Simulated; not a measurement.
# La3Os2O9, a composed functional: a self-consistent calculation at fixed positions

Program: an electronic-structure code (development build), plane waves with its own PAW datasets. The cell is a crystal's, with a point defect. It was generated, and needn't be a real material.

## Input

Lengths are in Å, energies in eV and positions fractional. Keys for the starting density, mixing and convergence are left out.

```yaml
crystal:
  lattice:
    - [3.976767, 3.996432, 0.018962]
    - [3.95556, -3.975363, 0.018705]
    - [3.005731, 0.00786, -6.421838]
  atoms:
    - { symbol: La, position: [0.511774, 0.495648, 0.024562] }
    - { symbol: La, position: [0.264775, 0.752558, 0.4997] }
    - { symbol: La, position: [0.759969, 0.236285, 0.49694] }
    - { symbol: Os, position: [0.134657, 0.142403, 0.811495] }
    - { symbol: Os, position: [0.843342, 0.872196, 0.168641] }
    - { symbol: O, position: [0.838865, 0.866404, 0.90529] }
    - { symbol: O, position: [0.146554, 0.16679, 0.093415] }
    - { symbol: O, position: [0.363774, 0.89769, 0.799339] }
    - { symbol: O, position: [0.111636, 0.621117, 0.193504] }
    - { symbol: O, position: [0.604633, 0.08876, 0.197538] }
    - { symbol: O, position: [0.405388, 0.381447, 0.742793] }
    - { symbol: O, position: [0.584204, 0.578613, 0.291473] }
    - { symbol: O, position: [0.185874, 0.159413, 0.543001] }
    - { symbol: O, position: [0.80588, 0.789981, 0.472621] }
kpoints:
  mp_grid: { grid: [4, 4, 3], shift: [0.0, 0.5, 0.0] }
magnetization:
  spin_polarized: false
scf:
  occupations: { method: fermi_dirac }
  lower_state_search: "off"
hamiltonian:
  pseudopotentials: { kind: paw }
  xc: { exchange: pbe, correlation: pbe }
basis:
  ecutwfc: 420
```

## Result

- Free energy: -46632.8810 eV per cell, -3330.9201 eV per atom (its zero depends on the PAW datasets)
- Energy extrapolated to zero smearing: -46632.7587 eV per cell
- Valence electrons: 119
- k-points at the start of the run: 24
- Spin: not polarised

Electrons near each atom are the smooth valence density's integral over a sphere (radii in Å: La 1.40, Os 1.40, O 0.95). The spheres may overlap, only waves up to 11 Å⁻¹ are summed, and the values aren't ionic charges.

| Atom | Electrons |
|---|---|
| La 1 | 8.26 |
| La 2 | 8.17 |
| La 3 | 8.11 |
| Os 4 | 15.78 |
| Os 5 | 15.65 |
| O 6 | 5.74 |
| O 7 | 5.59 |
| O 8 | 5.65 |
| O 9 | 5.60 |
| O 10 | 5.77 |
| O 11 | 5.76 |
| O 12 | 5.79 |
| O 13 | 5.80 |
| O 14 | 5.64 |

Long-wave Fourier components of the smooth valence density, as its integral over the cell times exp(-iG·r), in electrons:

| h k l | d, Å | Re | Im |
|---|---|---|---|
| 0 0 1 | 6.436 | 5.60 | -5.32 |
| 1 0 0 | 5.356 | 5.11 | -2.79 |
| 0 1 0 | 5.330 | 17.2 | 2.20 |
| 1 0 1 | 4.945 | 25.9 | -0.52 |
| 0 1 1 | 4.925 | 21.3 | 6.07 |
| 1 -1 0 | 3.986 | 31.6 | 1.71 |
| 1 1 1 | 3.920 | 15.6 | 5.50 |
| 1 0 -1 | 3.601 | -19.1 | 0.57 |
| 1 1 0 | 3.600 | 2.79 | 3.35 |
| 0 1 -1 | 3.593 | -11.0 | -5.41 |
| 1 -1 -1 | 3.389 | 12.6 | -3.53 |
| 1 -1 1 | 3.389 | 17.9 | 6.97 |
| 1 0 2 | 3.241 | 4.86 | 2.39 |
| 0 1 2 | 3.235 | -4.59 | 0.86 |

This state isn't known to be the ground state.
